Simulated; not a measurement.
# Ru2Ga4, a composed functional: a self-consistent calculation at fixed positions

Program: an electronic-structure code (development build), plane waves with its own PAW datasets. The cell is a known structure type with other elements put in, then strained and with its atoms displaced. It was generated, and needn't be a real material.

## Input

Lengths are in Å, energies in eV and positions fractional. Keys for the starting density, mixing and convergence are left out.

```yaml
crystal:
  lattice:
    - [0.000446, 4.811922, -0.136485]
    - [-0.10444, -2.531893, 4.36885]
    - [4.007097, 2.406349, -0.166443]
  atoms:
    - { symbol: Ru, position: [0.065102, 0.038727, 0.911403] }
    - { symbol: Ru, position: [0.294767, 0.534684, 0.46261] }
    - { symbol: Ga, position: [0.636851, 0.971893, 0.745928] }
    - { symbol: Ga, position: [0.415675, 0.951064, 0.25451] }
    - { symbol: Ga, position: [0.605317, 0.482402, 0.817455] }
    - { symbol: Ga, position: [0.913908, 0.521564, 0.172905] }
kpoints:
  mp_grid: { grid: [5, 4, 5], shift: [0.5, 0.5, 0.0] }
magnetization:
  spin_polarized: false
scf:
  occupations: { method: fermi_dirac }
  lower_state_search: "off"
hamiltonian:
  pseudopotentials: { kind: paw }
  xc: { exchange: r2scan, correlation: pbe }
basis:
  ecutwfc: 500
```

## Result

- Free energy: -26938.3090 eV per cell, -4489.7182 eV per atom (its zero depends on the PAW datasets)
- Energy extrapolated to zero smearing: -26938.3018 eV per cell
- Valence electrons: 84
- k-points at the start of the run: 50
- Spin: not polarised

Electrons near each atom are the smooth valence density's integral over a sphere (radii in Å: Ru 1.40, Ga 1.40). The spheres may overlap, only waves up to 11 Å⁻¹ are summed, and the values aren't ionic charges.

| Atom | Electrons |
|---|---|
| Ru 1 | 15.43 |
| Ru 2 | 15.38 |
| Ga 3 | 12.86 |
| Ga 4 | 12.92 |
| Ga 5 | 12.63 |
| Ga 6 | 12.41 |

Long-wave Fourier components of the smooth valence density, as the integral over the cell of the density times exp(-iG·r), in electrons:

| h k l | d, Å | Re | Im |
|---|---|---|---|
| 0 1 0 | 4.292 | -0.56 | 5.05 |
| 0 0 1 | 4.003 | 7.04 | 3.84 |
| 1 -1 1 | 3.825 | 2.32 | 5.38 |
| 1 -1 0 | 3.753 | -3.57 | 2.72 |
| 1 0 0 | 3.682 | -7.27 | -1.61 |
| 1 0 1 | 3.609 | -0.83 | 5.12 |
| 0 1 -1 | 3.001 | 3.98 | -11.3 |
| 0 1 1 | 2.859 | 13.1 | 3.05 |
| 1 -2 1 | 2.436 | -3.34 | 12.5 |
| 2 -1 1 | 2.403 | -2.57 | -6.36 |
| 1 -2 0 | 2.378 | -1.51 | 13.1 |
| 1 1 0 | 2.324 | -2.44 | -6.05 |
| 1 -1 2 | 2.291 | 12.9 | 22.5 |
| 1 1 1 | 2.272 | -4.74 | 0.91 |

This state isn't known to be the ground state.
